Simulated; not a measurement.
# HoSi2Mn2, PBE: a self-consistent calculation at fixed positions

Program: an electronic-structure code (development build), plane waves with its own PAW datasets. The cell matches entry 1538701 of the Crystallography Open Database, at 1.031 times its volume per atom.

## Input

Lengths are in Å, energies in eV and positions fractional. Keys for the starting density, mixing and convergence are left out.

```yaml
crystal:
  lattice:
    - [0.0, 3.948779, 0.0]
    - [3.948779, 0.0, 0.0]
    - [1.97439, 1.97439, -5.265039]
  atoms:
    - { symbol: Ho, position: [0.0, 0.0, 0.0] }
    - { symbol: Si, position: [0.372, 0.372, 0.256] }
    - { symbol: Si, position: [0.628, 0.628, 0.744] }
    - { symbol: Mn, position: [0.75, 0.25, 0.5] }
    - { symbol: Mn, position: [0.25, 0.75, 0.5] }
kpoints:
  mp_grid: { grid: [5, 5, 4], shift: [0.5, 0.5, 0.5] }
magnetization:
  spin_polarized: false
scf:
  occupations: { method: fermi_dirac }
  lower_state_search: "off"
hamiltonian:
  pseudopotentials: { kind: paw }
  xc: pbe
basis:
  ecutwfc: 420
```

## Result

- Free energy: -20388.4878 eV per cell, -4077.6976 eV per atom (its zero depends on the PAW datasets)
- Energy extrapolated to zero smearing: -20388.0441 eV per cell
- Valence electrons: 59
- k-points at the start of the run: 30
- Spin: not polarised

Electrons near each atom are the smooth valence density's integral over a sphere (radii in Å: Ho 1.40, Si 1.40, Mn 1.40). The spheres may overlap, only waves up to 11 Å⁻¹ are summed, and the values aren't ionic charges.

| Atom | Electrons |
|---|---|
| Ho 1 | 18.92 |
| Si 2 | 3.73 |
| Si 3 | 3.73 |
| Mn 4 | 14.82 |
| Mn 5 | 14.82 |

Long-wave Fourier components of the smooth valence density, as its integral over the cell times exp(-iG·r), in electrons:

| h k l | d, Å | Re | Im |
|---|---|---|---|
| 0 0 1 | 5.265 | -8.89 | 0.00 |
| 0 1 0 | 3.697 | 13.0 | 0.00 |
| 0 1 1 | 3.697 | 13.0 | 0.00 |
| 1 0 0 | 3.697 | 13.0 | 0.00 |
| 1 0 1 | 3.697 | 13.0 | 0.00 |
| 1 1 1 | 2.792 | -5.24 | 0.00 |
| 1 -1 0 | 2.792 | -5.24 | 0.00 |
| 0 0 2 | 2.632 | 29.8 | 0.00 |
| 0 1 2 | 2.623 | 13.3 | 0.00 |
| 0 1 -1 | 2.623 | 13.3 | 0.00 |
| 1 0 2 | 2.623 | 13.3 | 0.00 |
| 1 0 -1 | 2.623 | 13.3 | 0.00 |
| 1 1 2 | 2.467 | 29.6 | 0.00 |
| 1 -1 1 | 2.467 | 29.6 | 0.00 |

This state isn't known to be the ground state.
